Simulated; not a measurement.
# ReO6Sr2Zn, a composed functional: a self-consistent calculation at fixed positions

Program: an electronic-structure code (development build), plane waves with its own PAW datasets. The cell is strained, with displaced atoms. It was generated, and needn't be a real material.

## Input

Lengths are in Å, energies in eV and positions fractional. Keys for the starting density, mixing and convergence are left out.

```yaml
crystal:
  lattice:
    - [0.002152, 5.474755, -0.03852]
    - [5.451292, 0.002152, 0.064459]
    - [2.680472, 2.766093, -3.945294]
  atoms:
    - { symbol: Re, position: [0.502659, 0.50553, 0.995914] }
    - { symbol: O, position: [0.255629, 0.256781, 0.492072] }
    - { symbol: O, position: [0.743517, 0.74077, 0.514847] }
    - { symbol: O, position: [0.222781, 0.28439, 0.000191] }
    - { symbol: O, position: [0.286485, 0.77381, 0.003144] }
    - { symbol: O, position: [0.776294, 0.709102, 0.003681] }
    - { symbol: O, position: [0.695345, 0.228923, 0.006786] }
    - { symbol: Sr, position: [0.757296, 0.254973, 0.497665] }
    - { symbol: Sr, position: [0.246182, 0.747781, 0.507324] }
    - { symbol: Zn, position: [0.003133, 0.006637, 0.999656] }
kpoints:
  mp_grid: { grid: [4, 4, 5], shift: [0.5, 0.5, 0.5] }
magnetization:
  spin_polarized: false
scf:
  occupations: { method: fermi_dirac }
  lower_state_search: "off"
hamiltonian:
  pseudopotentials: { kind: paw }
  xc: { exchange: rpbe, correlation: lyp }
basis:
  ecutwfc: 420
```

## Result

- Free energy: -24718.4996 eV per cell, -2471.8500 eV per atom (its zero depends on the PAW datasets)
- Energy extrapolated to zero smearing: -24718.4116 eV per cell
- Valence electrons: 83
- k-points at the start of the run: 40
- Spin: not polarised

Electrons near each atom are the smooth valence density's integral over a sphere (radii in Å: Re 1.40, O 0.95, Sr 1.40, Zn 1.40). The spheres may overlap, only waves up to 11 Å⁻¹ are summed, and the values aren't ionic charges.

| Atom | Electrons |
|---|---|
| Re 1 | 14.93 |
| O 2 | 5.78 |
| O 3 | 5.80 |
| O 4 | 5.81 |
| O 5 | 5.81 |
| O 6 | 5.81 |
| O 7 | 5.84 |
| Sr 8 | 8.07 |
| Sr 9 | 8.08 |
| Zn 10 | 12.06 |

Long-wave Fourier components of the smooth valence density, as its integral over the cell times exp(-iG·r), in electrons:

| h k l | d, Å | Re | Im |
|---|---|---|---|
| 0 1 0 | 4.539 | -2.88 | -0.12 |
| 1 0 1 | 4.532 | -2.42 | -0.35 |
| 1 0 0 | 4.473 | -2.12 | -0.23 |
| 0 1 1 | 4.440 | -2.28 | -0.34 |
| 0 0 1 | 3.957 | 17.7 | 0.25 |
| 1 1 1 | 3.864 | 16.7 | -0.46 |
| 1 -1 0 | 3.860 | 17.0 | -0.46 |
| 1 -1 1 | 2.801 | 14.8 | 0.08 |
| 1 1 0 | 2.774 | 14.4 | -0.96 |
| 1 1 2 | 2.755 | 14.4 | -0.70 |
| 2 0 1 | 2.737 | 16.9 | -1.36 |
| 1 -1 -1 | 2.727 | 14.4 | -0.78 |
| 0 2 1 | 2.725 | 16.1 | -1.12 |
| 0 1 -1 | 2.397 | 1.86 | 0.05 |

This state isn't known to be the ground state.
